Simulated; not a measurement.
# PCuHf, PBEsol with spin-orbit coupling: a self-consistent calculation at fixed positions

Program: an electronic-structure code (development build), plane waves with its own PAW datasets. The cell is strained, with displaced atoms. It was generated, and needn't be a real material.

## Input

Lengths are in Å, energies in eV and positions fractional. Keys for the starting density, mixing and convergence are left out.

```yaml
crystal:
  lattice:
    - [1.812336, 3.261497, 0.013784]
    - [-1.947714, 3.339658, -0.028362]
    - [0.068339, -0.013647, 6.249953]
  atoms:
    - { symbol: P, position: [0.346786, 0.308035, 0.234204] }
    - { symbol: Cu, position: [0.353472, 0.346714, 0.627595] }
    - { symbol: Hf, position: [0.988701, 0.976734, 0.007883] }
kpoints:
  mp_grid: { grid: [6, 5, 3], shift: [0.0, 0.5, 0.5] }
magnetization:
  noncollinear: true
  spin_orbit: true
scf:
  occupations: { method: fermi_dirac }
hamiltonian:
  pseudopotentials: { kind: paw_fr }
  xc: pbesol
basis:
  ecutwfc: 420
```

## Result

- Free energy: -22944.4686 eV per cell, -7648.1562 eV per atom (its zero depends on the PAW datasets)
- Energy extrapolated to zero smearing: -22944.4519 eV per cell
- Valence electrons: 50
- k-points at the start of the run: 46
- Spin: spinor wavefunctions, with every site's spin moment under 0.01 μB

Electrons near each atom are the smooth valence density's integral over a sphere (radii in Å: P 1.39, Cu 1.40, Hf 1.40). The spheres may overlap, only waves up to 11 Å⁻¹ are summed, and the values aren't ionic charges.

| Atom | Electrons |
|---|---|
| P 1 | 4.57 |
| Cu 2 | 18.12 |
| Hf 3 | 23.80 |

Long-wave Fourier components of the smooth valence density, as its integral over the cell times exp(-iG·r), in electrons:

| h k l | d, Å | Re | Im |
|---|---|---|---|
| 0 0 1 | 6.249 | 11.3 | 7.57 |
| 0 1 0 | 3.324 | 8.73 | -11.9 |
| 1 1 0 | 3.298 | 12.0 | 20.1 |
| 1 0 0 | 3.208 | 7.69 | -12.3 |
| 0 0 2 | 3.124 | 15.2 | -17.1 |
| 0 1 -1 | 2.961 | 15.5 | 16.7 |
| 1 1 -1 | 2.921 | 27.8 | -2.48 |
| 1 1 1 | 2.913 | 11.2 | -8.70 |
| 0 1 1 | 2.909 | 29.4 | 4.19 |
| 1 0 1 | 2.874 | 29.5 | 2.71 |
| 1 0 -1 | 2.835 | 15.4 | 14.9 |
| 0 1 -2 | 2.301 | 24.8 | -2.81 |
| 1 1 -2 | 2.272 | 1.74 | -0.54 |
| 1 1 2 | 2.264 | 26.3 | 4.66 |

This state isn't known to be the ground state.
